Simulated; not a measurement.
# Sr8Zn4N8, a composed functional: a self-consistent calculation at fixed positions

Program: an electronic-structure code (development build), plane waves with its own PAW datasets. The cell is disordered. It was generated, and needn't be a real material.

## Input

Lengths are in Å, energies in eV and positions fractional. Keys for the starting density, mixing and convergence are left out.

```yaml
crystal:
  lattice:
    - [8.758243, -0.303105, -0.83919]
    - [0.222733, 7.221418, -0.287492]
    - [-0.339529, 0.091402, 6.972888]
  atoms:
    - { symbol: Sr, position: [0.228376, 0.900953, 0.09559] }
    - { symbol: Sr, position: [0.624885, 0.861552, 0.023311] }
    - { symbol: Sr, position: [0.042242, 0.30622, 0.953157] }
    - { symbol: Sr, position: [0.244662, 0.273671, 0.420898] }
    - { symbol: Sr, position: [0.548278, 0.57094, 0.550694] }
    - { symbol: Sr, position: [0.583384, 0.041912, 0.476156] }
    - { symbol: Sr, position: [0.248313, 0.84087, 0.590248] }
    - { symbol: Sr, position: [0.908306, 0.885797, 0.740858] }
    - { symbol: Zn, position: [0.389796, 0.151619, 0.85402] }
    - { symbol: Zn, position: [0.078376, 0.596415, 0.277369] }
    - { symbol: Zn, position: [0.841917, 0.427076, 0.452593] }
    - { symbol: Zn, position: [0.756411, 0.22421, 0.161753] }
    - { symbol: "N", position: [0.825249, 0.529573, 0.75239] }
    - { symbol: "N", position: [0.379944, 0.658417, 0.897457] }
    - { symbol: "N", position: [0.777711, 0.477695, 0.000668] }
    - { symbol: "N", position: [0.022627, 0.549046, 0.668123] }
    - { symbol: "N", position: [0.705258, 0.302119, 0.742859] }
    - { symbol: "N", position: [0.67582, 0.557278, 0.226662] }
    - { symbol: "N", position: [0.90004, 0.693053, 0.057863] }
    - { symbol: "N", position: [0.977915, 0.176729, 0.530496] }
kpoints:
  mp_grid: { grid: [2, 3, 3], shift: [0.5, 0.5, 0.0] }
magnetization:
  spin_polarized: false
scf:
  occupations: { method: fermi_dirac }
  lower_state_search: "off"
hamiltonian:
  pseudopotentials: { kind: paw }
  xc: { exchange: r2scan, correlation: pbe }
basis:
  ecutwfc: 500
```

## Result

- Free energy: -44796.8782 eV per cell, -2239.8439 eV per atom (its zero depends on the PAW datasets)
- Energy extrapolated to zero smearing: -44796.6632 eV per cell
- Valence electrons: 168
- k-points at the start of the run: 9
- Spin: not polarised

Electrons near each atom are the smooth valence density's integral over a sphere (radii in Å: Sr 1.40, Zn 1.40, N 1.02). The spheres may overlap, only waves up to 11 Å⁻¹ are summed, and the values aren't ionic charges.

| Atom | Electrons |
|---|---|
| Sr 1 | 8.14 |
| Sr 2 | 8.09 |
| Sr 3 | 8.05 |
| Sr 4 | 8.11 |
| Sr 5 | 8.08 |
| Sr 6 | 8.09 |
| Sr 7 | 8.15 |
| Sr 8 | 8.10 |
| Zn 9 | 11.05 |
| Zn 10 | 11.23 |
| Zn 11 | 11.33 |
| Zn 12 | 11.15 |
| N 13 | 4.53 |
| N 14 | 4.45 |
| N 15 | 4.43 |
| N 16 | 4.51 |
| N 17 | 4.43 |
| N 18 | 4.47 |
| N 19 | 4.54 |
| N 20 | 4.49 |

Long-wave Fourier components of the smooth valence density, as the integral over the cell of the density times exp(-iG·r), in electrons:

| h k l | d, Å | Re | Im |
|---|---|---|---|
| 1 0 0 | 8.712 | 12.5 | 15.0 |
| 0 1 0 | 7.228 | -13.4 | -6.36 |
| 0 0 1 | 6.906 | -1.14 | 2.84 |
| 1 0 -1 | 5.837 | -6.85 | 8.72 |
| 1 -1 0 | 5.574 | -29.9 | -17.9 |
| 1 1 0 | 5.551 | -9.81 | -18.1 |
| 1 0 1 | 5.068 | 1.79 | -4.07 |
| 0 1 -1 | 5.066 | 11.3 | -3.51 |
| 0 1 1 | 4.924 | 8.98 | 14.1 |
| 1 1 -1 | 4.589 | -6.67 | 3.07 |
| 1 -1 -1 | 4.494 | -3.73 | -14.9 |
| 2 0 0 | 4.356 | -11.5 | 3.41 |
| 1 -1 1 | 4.196 | 7.37 | 12.7 |
| 1 1 1 | 4.105 | -3.02 | -0.22 |

This state isn't known to be the ground state.
